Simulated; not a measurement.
# Eu2Nb2O6Ni4Cl4, PBE: a self-consistent calculation at fixed positions

Program: an electronic-structure code (development build), plane waves with its own PAW datasets. The cell is a stack of two films. It was generated, and needn't be a real material.

## Input

Lengths are in Å, energies in eV and positions fractional. Keys for the starting density, mixing and convergence are left out.

```yaml
crystal:
  lattice:
    - [5.814733, 0.080836, 0.092319]
    - [-2.31978, -5.542914, -0.094028]
    - [0.157682, 0.109072, 9.841394]
  atoms:
    - { symbol: Eu, position: [0.154239, 0.679941, 0.156951] }
    - { symbol: Eu, position: [0.449269, 0.341994, 0.372602] }
    - { symbol: Nb, position: [0.79291, 0.00396, 0.267789] }
    - { symbol: Nb, position: [0.480766, 0.359564, 0.049945] }
    - { symbol: O, position: [0.952052, 0.819972, 0.379508] }
    - { symbol: O, position: [0.976509, 0.326235, 0.388779] }
    - { symbol: O, position: [0.65211, 0.176953, 0.159062] }
    - { symbol: O, position: [0.641275, 0.696671, 0.152246] }
    - { symbol: O, position: [0.150355, 0.198016, 0.164315] }
    - { symbol: O, position: [0.445262, 0.826688, 0.371932] }
    - { symbol: Ni, position: [0.072473, 0.695813, 0.588085] }
    - { symbol: Ni, position: [0.817323, 0.898044, 0.838339] }
    - { symbol: Ni, position: [0.350561, 0.419311, 0.844005] }
    - { symbol: Ni, position: [0.522358, 0.171869, 0.610941] }
    - { symbol: Cl, position: [0.724156, 0.370922, 0.812118] }
    - { symbol: Cl, position: [0.5693, 0.797698, 0.548761] }
    - { symbol: Cl, position: [0.166181, 0.21098, 0.623227] }
    - { symbol: Cl, position: [0.305762, 0.786577, 0.88846] }
kpoints:
  mp_grid: { grid: [4, 3, 2], shift: [0.5, 0.0, 0.0] }
magnetization:
  spin_polarized: false
scf:
  occupations: { method: fermi_dirac }
  lower_state_search: "off"
hamiltonian:
  pseudopotentials: { kind: paw }
  xc: pbe
basis:
  ecutwfc: 420
```

## Result

- Free energy: -57707.3302 eV per cell, -3205.9628 eV per atom (its zero depends on the PAW datasets)
- Energy extrapolated to zero smearing: -57706.2328 eV per cell
- Valence electrons: 196
- k-points at the start of the run: 12
- Spin: not polarised

Electrons near each atom are the smooth valence density's integral over a sphere (radii in Å: Eu 1.40, Nb 1.40, O 0.95, Ni 1.38, Cl 1.28). The spheres may overlap, only waves up to 11 Å⁻¹ are summed, and the values aren't ionic charges.

| Atom | Electrons |
|---|---|
| Eu 1 | 14.63 |
| Eu 2 | 14.65 |
| Nb 3 | 11.65 |
| Nb 4 | 11.45 |
| O 5 | 5.54 |
| O 6 | 5.50 |
| O 7 | 5.72 |
| O 8 | 5.66 |
| O 9 | 5.62 |
| O 10 | 5.59 |
| Ni 11 | 16.82 |
| Ni 12 | 16.87 |
| Ni 13 | 17.64 |
| Ni 14 | 17.53 |
| Cl 15 | 6.25 |
| Cl 16 | 6.25 |
| Cl 17 | 6.26 |
| Cl 18 | 6.20 |

Long-wave Fourier components of the smooth valence density, as its integral over the cell times exp(-iG·r), in electrons:

| h k l | d, Å | Re | Im |
|---|---|---|---|
| 0 0 1 | 9.836 | -8.32 | -0.45 |
| 0 1 0 | 5.509 | -3.39 | -3.16 |
| 1 0 0 | 5.332 | -19.9 | -7.52 |
| 1 -1 0 | 4.939 | 13.2 | -7.35 |
| 0 0 2 | 4.918 | -14.3 | -1.22 |
| 0 1 -1 | 4.850 | -11.2 | 3.26 |
| 0 1 1 | 4.764 | -9.88 | 0.06 |
| 1 0 1 | 4.729 | -2.01 | -3.20 |
| 1 0 -1 | 4.647 | -6.18 | 4.86 |
| 1 -1 1 | 4.483 | 27.3 | 22.2 |
| 1 -1 -1 | 4.347 | 12.9 | 9.06 |
| 0 1 -2 | 3.708 | -10.8 | 5.60 |
| 1 0 2 | 3.654 | -18.0 | -16.9 |
| 0 1 2 | 3.631 | -8.01 | -1.31 |

This state isn't known to be the ground state.
